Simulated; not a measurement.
# Cl8Na4Mn2, a composed functional: a self-consistent calculation at fixed positions

Program: an electronic-structure code (development build), plane waves with its own PAW datasets. The cell matches entry 2106200 of the Crystallography Open Database, at 1.015 times its volume per atom.

## Input

Lengths are in Å, energies in eV and positions fractional. Keys for the starting density, mixing and convergence are left out.

```yaml
crystal:
  lattice:
    - [6.96416514, 0.0, 0.0]
    - [0.0, 11.9184702, 0.0]
    - [0.0, 0.0, 3.87902993]
  atoms:
    - { symbol: Cl, position: [0.1215, 0.1952, 0.0] }
    - { symbol: Cl, position: [0.8785, 0.8048, 0.0] }
    - { symbol: Cl, position: [0.6215, 0.3048, 0.0] }
    - { symbol: Cl, position: [0.3785, 0.6952, 0.0] }
    - { symbol: Na, position: [0.4186, 0.1818, 0.5] }
    - { symbol: Na, position: [0.5814, 0.8182, 0.5] }
    - { symbol: Na, position: [0.9186, 0.3182, 0.5] }
    - { symbol: Na, position: [0.0814, 0.6818, 0.5] }
    - { symbol: Mn, position: [0.0, 0.0, 0.0] }
    - { symbol: Mn, position: [0.5, 0.5, 0.0] }
    - { symbol: Cl, position: [0.2399, 0.9551, 0.5] }
    - { symbol: Cl, position: [0.7601, 0.0449, 0.5] }
    - { symbol: Cl, position: [0.7399, 0.5449, 0.5] }
    - { symbol: Cl, position: [0.2601, 0.4551, 0.5] }
kpoints:
  mp_grid: { grid: [3, 2, 5], shift: [0.0, 0.0, 0.5] }
magnetization:
  spin_polarized: false
scf:
  occupations: { method: fermi_dirac }
  lower_state_search: "off"
hamiltonian:
  pseudopotentials: { kind: paw }
  xc:
    exchange: { pbe: { weight: 1.0, kappa: 1.163, mu: 0.1193 } }
    correlation: pbe
basis:
  ecutwfc: 420
```

## Result

- Free energy: -22099.4486 eV per cell, -1578.5320 eV per atom (its zero depends on the PAW datasets)
- Energy extrapolated to zero smearing: -22099.1682 eV per cell
- Valence electrons: 122
- k-points at the start of the run: 12
- Spin: not polarised

Electrons near each atom are the smooth valence density's integral over a sphere (radii in Å: Cl 1.28, Na 1.40, Mn 1.40). The spheres may overlap, only waves up to 11 Å⁻¹ are summed, and the values aren't ionic charges.

| Atom | Electrons |
|---|---|
| Cl 1 | 6.22 |
| Cl 2 | 6.22 |
| Cl 3 | 6.22 |
| Cl 4 | 6.22 |
| Na 5 | 8.22 |
| Na 6 | 8.22 |
| Na 7 | 8.22 |
| Na 8 | 8.22 |
| Mn 9 | 14.00 |
| Mn 10 | 14.00 |
| Cl 11 | 6.16 |
| Cl 12 | 6.16 |
| Cl 13 | 6.16 |
| Cl 14 | 6.16 |

Long-wave Fourier components of the smooth valence density, as its integral over the cell times exp(-iG·r), in electrons:

| h k l | d, Å | Re | Im |
|---|---|---|---|
| 1 1 0 | 6.013 | 22.5 | 0.00 |
| 1 -1 0 | 6.013 | 22.5 | 0.00 |
| 0 2 0 | 5.959 | 7.29 | 0.00 |
| 1 2 0 | 4.528 | -9.31 | 0.00 |
| 1 -2 0 | 4.528 | 9.31 | 0.00 |
| 0 0 1 | 3.879 | -5.53 | 0.00 |
| 2 0 0 | 3.482 | 20.9 | 0.00 |
| 1 3 0 | 3.451 | 35.8 | 0.00 |
| 1 -3 0 | 3.451 | 35.8 | 0.00 |
| 2 1 0 | 3.342 | 6.82 | 0.00 |
| 2 -1 0 | 3.342 | -6.82 | 0.00 |
| 1 1 1 | 3.260 | 34.5 | 0.00 |
| 1 1 -1 | 3.260 | 34.5 | 0.00 |
| 1 -1 1 | 3.260 | 34.5 | 0.00 |

This state isn't known to be the ground state.
